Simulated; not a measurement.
# Sn2Li2Mg2Pd2, a composed functional: a self-consistent calculation at fixed positions

Program: an electronic-structure code (development build), plane waves with its own PAW datasets. The cell is strained, with displaced atoms. It was generated, and needn't be a real material.

## Input

Lengths are in Å, energies in eV and positions fractional. Keys for the starting density, mixing and convergence are left out.

```yaml
crystal:
  lattice:
    - [-2.890277, 6.256995, 3.284858]
    - [3.404694, 0.204289, 3.390695]
    - [3.411211, 3.290078, 0.197772]
  atoms:
    - { symbol: Sn, position: [0.005936, 0.970546, 0.062583] }
    - { symbol: Sn, position: [0.523372, 0.56033, 0.925282] }
    - { symbol: Li, position: [0.340148, 0.224596, 0.693184] }
    - { symbol: Li, position: [0.867479, 0.608455, 0.798881] }
    - { symbol: Mg, position: [0.2128, 0.712476, 0.584357] }
    - { symbol: Mg, position: [0.740513, 0.313945, 0.518748] }
    - { symbol: Pd, position: [0.166181, 0.370121, 0.190971] }
    - { symbol: Pd, position: [0.611355, 0.822041, 0.265214] }
kpoints:
  mp_grid: { grid: [3, 5, 5], shift: [0.5, 0.5, 0.0] }
magnetization:
  spin_polarized: false
scf:
  occupations: { method: fermi_dirac, width: 0.0466 }
  lower_state_search: "off"
hamiltonian:
  pseudopotentials: { kind: paw }
  xc:
    exchange: { pbe: { weight: 1.0, kappa: 1.247, mu: 0.2716 } }
    correlation: pbesol
basis:
  ecutwfc: 420
```

## Result

- Free energy: -30513.6358 eV per cell, -3814.2045 eV per atom (its zero depends on the PAW datasets)
- Energy extrapolated to zero smearing: -30513.6250 eV per cell
- Valence electrons: 90
- k-points at the start of the run: 38
- Spin: not polarised

Electrons near each atom are the smooth valence density's integral over a sphere (radii in Å: Sn 1.40, Li 1.40, Mg 1.40, Pd 1.40). The spheres may overlap, only waves up to 11 Å⁻¹ are summed, and the values aren't ionic charges.

| Atom | Electrons |
|---|---|
| Sn 1 | 12.38 |
| Sn 2 | 12.49 |
| Li 3 | 2.98 |
| Li 4 | 2.98 |
| Mg 5 | 9.31 |
| Mg 6 | 9.16 |
| Pd 7 | 17.50 |
| Pd 8 | 17.50 |

Long-wave Fourier components of the smooth valence density, as the integral over the cell of the density times exp(-iG·r), in electrons:

| h k l | d, Å | Re | Im |
|---|---|---|---|
| 1 0 0 | 7.179 | -2.29 | -2.37 |
| 0 1 1 | 4.117 | 0.54 | -6.02 |
| 1 1 1 | 3.985 | -2.17 | 23.9 |
| 0 1 0 | 3.920 | -9.25 | 7.55 |
| 1 0 1 | 3.836 | 3.76 | -7.24 |
| 0 0 1 | 3.680 | 6.56 | -16.4 |
| 1 -1 0 | 3.661 | 12.6 | 19.0 |
| 2 0 0 | 3.589 | -1.48 | -28.5 |
| 1 -1 -1 | 3.264 | 3.91 | 15.4 |
| 1 1 0 | 3.256 | 2.50 | -4.04 |
| 2 0 1 | 3.148 | 3.12 | -2.94 |
| 2 1 1 | 3.075 | 0.46 | -4.21 |
| 1 0 -1 | 2.904 | 2.72 | -1.48 |
| 2 -1 0 | 2.851 | 2.97 | -7.58 |

This state isn't known to be the ground state.
